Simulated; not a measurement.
# Ni2O8Cr4, PBE +U: a self-consistent calculation at fixed positions

Program: an electronic-structure code (development build), plane waves with its own PAW datasets. The cell matches entry 1536758 of the Crystallography Open Database, at 0.985 times its volume per atom.

## Input

Lengths are in Å, energies in eV and positions fractional. Keys for the starting density, mixing and convergence are left out.

```yaml
crystal:
  lattice:
    - [-2.86549502, 2.86549502, 4.22859509]
    - [2.86549502, -2.86549502, 4.22859509]
    - [2.86549502, 2.86549502, -4.22859509]
  atoms:
    - { symbol: Ni, position: [0.0, 0.0, 0.0], spin: 2.0 }
    - { symbol: Ni, position: [0.75, 0.25, 0.5], spin: 2.0 }
    - { symbol: O, position: [0.631, 0.392, 0.239] }
    - { symbol: O, position: [0.142, 0.403, 0.261] }
    - { symbol: O, position: [0.153, 0.392, 0.761] }
    - { symbol: O, position: [0.142, 0.881, 0.739] }
    - { symbol: O, position: [0.119, 0.858, 0.261] }
    - { symbol: O, position: [0.608, 0.369, 0.761] }
    - { symbol: O, position: [0.597, 0.858, 0.739] }
    - { symbol: O, position: [0.608, 0.847, 0.239] }
    - { symbol: Cr, position: [0.875, 0.625, 0.25], spin: 3.0 }
    - { symbol: Cr, position: [0.375, 0.625, 0.25], spin: -3.0 }
    - { symbol: Cr, position: [0.375, 0.625, 0.75], spin: -3.0 }
    - { symbol: Cr, position: [0.375, 0.125, 0.75], spin: -3.0 }
kpoints:
  mp_grid: { grid: [4, 4, 5], shift: [0.5, 0.5, 0.0] }
magnetization:
  spin_polarized: true
scf:
  occupations: { method: fermi_dirac }
hamiltonian:
  pseudopotentials: { kind: paw }
  xc: pbe
  hubbard:
    projectors: atomic
    sites:
      - { species: Cr, l: d, u_eff: 2.55 }
      - { species: Ni, l: d, u_eff: 5.02 }
basis:
  ecutwfc: 420
```

## Result

- Free energy: -29721.7665 eV per cell, -2122.9833 eV per atom (its zero depends on the PAW datasets)
- Energy extrapolated to zero smearing: -29721.7662 eV per cell
- Valence electrons: 140
- k-points at the start of the run: 40 (the crystal's symmetry wasn't imposed)
- Spin: collinear
- Total spin moment of the cell: about -2.0 μB

Electrons near each atom are the smooth valence density's integral over a sphere (radii in Å: Ni 1.38, O 0.95, Cr 1.40). The spheres may overlap, only waves up to 11 Å⁻¹ are summed, and the values aren't ionic charges. The spin moments are the program's own, from other spheres that don't overlap.

| Atom | Electrons | Spin moment, μB |
|---|---|---|
| Ni 1 | 17.95 | 1.58 |
| Ni 2 | 17.95 | 1.58 |
| O 3 | 5.79 | 0.05 |
| O 4 | 5.79 | 0.05 |
| O 5 | 5.79 | 0.06 |
| O 6 | 5.80 | 0.04 |
| O 7 | 5.79 | 0.05 |
| O 8 | 5.79 | 0.05 |
| O 9 | 5.79 | 0.06 |
| O 10 | 5.80 | 0.04 |
| Cr 11 | 14.22 | 2.38 |
| Cr 12 | 14.22 | -2.38 |
| Cr 13 | 14.22 | -2.39 |
| Cr 14 | 14.22 | -2.38 |

Long-wave Fourier components of the smooth valence density, as its integral over the cell times exp(-iG·r), in electrons:

| h k l | d, Å | Re | Im |
|---|---|---|---|
| 0 1 0 | 4.744 | -3.32 | 3.30 |
| 0 1 -1 | 4.744 | -3.29 | -3.29 |
| 1 0 0 | 4.744 | -3.31 | -3.31 |
| 1 0 -1 | 4.744 | -3.30 | 3.32 |
| 0 2 -1 | 2.926 | 27.1 | -0.04 |
| 1 1 0 | 2.926 | 27.0 | -0.04 |
| 1 1 -2 | 2.926 | 27.1 | 0.04 |
| 2 0 -1 | 2.926 | 27.0 | 0.04 |
| 1 -1 1 | 2.865 | 26.4 | 0.00 |
| 1 -1 -1 | 2.865 | 26.4 | 0.08 |
| 1 2 -2 | 2.530 | 21.2 | -21.2 |
| 1 2 -1 | 2.530 | 21.3 | 21.2 |
| 2 1 -2 | 2.530 | 21.2 | 21.3 |
| 2 1 -1 | 2.530 | 21.2 | -21.2 |

This state isn't known to be the ground state.
